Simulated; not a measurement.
# Ag4As2K2O8, r2SCAN: a self-consistent calculation at fixed positions

Program: an electronic-structure code (development build), plane waves with its own PAW datasets. The cell is a slab in vacuum. It was generated, and needn't be a real material.

## Input

Lengths are in Å, energies in eV and positions fractional. Keys for the starting density, mixing and convergence are left out.

```yaml
crystal:
  lattice:
    - [5.690118, 0.0, 0.0]
    - [-1.863006, 9.362362, 0.0]
    - [0.0, 0.0, 12.206769]
  atoms:
    - { symbol: Ag, position: [0.583536, 0.037777, 0.122457] }
    - { symbol: Ag, position: [0.259367, 0.522508, 0.323421] }
    - { symbol: Ag, position: [0.204922, 0.310681, 0.023077] }
    - { symbol: Ag, position: [0.895486, 0.763933, 0.225224] }
    - { symbol: As, position: [0.742011, 0.391627, 0.171818] }
    - { symbol: As, position: [0.435272, 0.846764, 0.377196] }
    - { symbol: K, position: [0.384693, 0.676293, 0.083328] }
    - { symbol: K, position: [0.092765, 0.130247, 0.282153] }
    - { symbol: O, position: [0.41195, 0.368126, 0.184872] }
    - { symbol: O, position: [0.127808, 0.858883, 0.368663] }
    - { symbol: O, position: [0.140974, 0.945547, 0.105802] }
    - { symbol: O, position: [0.83376, 0.396121, 0.310819] }
    - { symbol: O, position: [0.850873, 0.563159, 0.116977] }
    - { symbol: O, position: [0.551359, 0.034851, 0.315931] }
    - { symbol: O, position: [0.834556, 0.265601, 0.099358] }
    - { symbol: O, position: [0.516116, 0.726523, 0.29707] }
kpoints:
  mp_grid: { grid: [3, 2, 1], shift: [0.5, 0.5, 0.0] }
magnetization:
  spin_polarized: false
scf:
  occupations: { method: fermi_dirac, width: 0.0824 }
  lower_state_search: "off"
hamiltonian:
  pseudopotentials: { kind: paw }
  xc: r2scan
basis:
  ecutwfc: 500
```

## Result

- Free energy: -47766.8902 eV per cell, -2985.4306 eV per atom (its zero depends on the PAW datasets)
- Energy extrapolated to zero smearing: -47766.8228 eV per cell
- Valence electrons: 172
- k-points at the start of the run: 3
- Spin: not polarised

Electrons near each atom are the smooth valence density's integral over a sphere (radii in Å: Ag 1.40, As 1.40, K 1.40, O 0.95). The spheres may overlap, only waves up to 11 Å⁻¹ are summed, and the values aren't ionic charges.

| Atom | Electrons |
|---|---|
| Ag 1 | 17.78 |
| Ag 2 | 17.84 |
| Ag 3 | 17.82 |
| Ag 4 | 17.85 |
| As 5 | 15.96 |
| As 6 | 15.33 |
| K 7 | 7.81 |
| K 8 | 7.82 |
| O 9 | 5.61 |
| O 10 | 5.61 |
| O 11 | 5.34 |
| O 12 | 5.62 |
| O 13 | 5.67 |
| O 14 | 5.51 |
| O 15 | 5.79 |
| O 16 | 5.82 |

Long-wave Fourier components of the smooth valence density, as its integral over the cell times exp(-iG·r), in electrons:

| h k l | d, Å | Re | Im |
|---|---|---|---|
| 0 0 1 | 12.207 | 34.0 | -124 |
| 0 1 0 | 9.362 | -6.73 | 3.18 |
| 0 1 1 | 7.429 | 6.66 | -23.5 |
| 0 1 -1 | 7.429 | -17.5 | -33.2 |
| 0 0 2 | 6.103 | -32.9 | -18.7 |
| 1 0 0 | 5.581 | -8.34 | -9.72 |
| 1 -1 0 | 5.267 | -15.4 | 12.0 |
| 0 1 2 | 5.113 | -16.9 | -18.8 |
| 0 1 -2 | 5.113 | 28.4 | -18.4 |
| 1 0 1 | 5.075 | 9.07 | 13.6 |
| 1 0 -1 | 5.075 | 0.68 | 2.25 |
| 1 -1 1 | 4.836 | 8.42 | 10.0 |
| 1 -1 -1 | 4.836 | 7.04 | -18.0 |
| 0 2 0 | 4.681 | -1.41 | 25.9 |

This state isn't known to be the ground state.
